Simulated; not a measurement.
# Rb5F5, a composed functional: a self-consistent calculation at fixed positions

Program: an electronic-structure code (development build), plane waves with its own PAW datasets. The cell is a slab in vacuum. It was generated, and needn't be a real material.

## Input

Lengths are in Å, energies in eV and positions fractional. Keys for the starting density, mixing and convergence are left out.

```yaml
crystal:
  lattice:
    - [3.822797, 0.0, 0.0]
    - [-1.983318, 3.322374, 0.0]
    - [0.0, 0.0, 27.812804]
  atoms:
    - { symbol: Rb, position: [0.202985, 0.724326, 0.085132] }
    - { symbol: Rb, position: [0.480785, 0.420063, 0.20902] }
    - { symbol: Rb, position: [0.88614, 0.159328, 0.324708] }
    - { symbol: Rb, position: [0.117578, 0.737332, 0.441838] }
    - { symbol: Rb, position: [0.407856, 0.399807, 0.559418] }
    - { symbol: F, position: [0.559875, 0.420322, 0.032385] }
    - { symbol: F, position: [0.844358, 0.077995, 0.151166] }
    - { symbol: F, position: [0.127092, 0.740041, 0.263425] }
    - { symbol: F, position: [0.572049, 0.45248, 0.388402] }
    - { symbol: F, position: [0.786596, 0.079663, 0.496411] }
kpoints:
  mp_grid: { grid: [6, 5, 1], shift: [0.0, 0.0, 0.0] }
magnetization:
  spin_polarized: false
scf:
  occupations: { method: fermi_dirac, width: 0.0622 }
  lower_state_search: "off"
hamiltonian:
  pseudopotentials: { kind: paw }
  xc: { exchange: r2scan, correlation: pbe }
basis:
  ecutwfc: 500
```

## Result

- Free energy: -20446.8586 eV per cell, -2044.6859 eV per atom (its zero depends on the PAW datasets)
- Energy extrapolated to zero smearing: -20446.8129 eV per cell
- Valence electrons: 80
- k-points at the start of the run: 16
- Spin: not polarised

Electrons near each atom are the smooth valence density's integral over a sphere (radii in Å: Rb 1.40, F 0.96). The spheres may overlap, only waves up to 11 Å⁻¹ are summed, and the values aren't ionic charges.

| Atom | Electrons |
|---|---|
| Rb 1 | 7.51 |
| Rb 2 | 7.53 |
| Rb 3 | 7.51 |
| Rb 4 | 7.57 |
| Rb 5 | 7.48 |
| F 6 | 6.60 |
| F 7 | 6.73 |
| F 8 | 6.75 |
| F 9 | 6.76 |
| F 10 | 6.74 |

Long-wave Fourier components of the smooth valence density, as its integral over the cell times exp(-iG·r), in electrons:

| h k l | d, Å | Re | Im |
|---|---|---|---|
| 0 0 1 | 27.813 | -12.5 | -39.8 |
| 0 0 2 | 13.906 | 9.69 | -5.83 |
| 0 0 3 | 9.271 | -7.80 | -6.66 |
| 0 0 4 | 6.953 | 5.14 | -6.95 |
| 0 0 5 | 5.563 | -0.07 | -3.78 |
| 0 0 6 | 4.636 | -2.61 | -7.67 |
| 0 0 7 | 3.973 | 1.47 | -1.81 |
| 0 0 8 | 3.477 | -1.59 | -6.09 |
| 1 -1 0 | 3.344 | 2.83 | -1.99 |
| 0 1 0 | 3.322 | -7.23 | -3.87 |
| 1 -1 1 | 3.321 | -2.45 | -0.95 |
| 1 -1 -1 | 3.321 | 0.29 | -5.27 |
| 0 1 1 | 3.299 | -0.59 | 4.25 |
| 0 1 -1 | 3.299 | -2.98 | 1.14 |

This state isn't known to be the ground state.
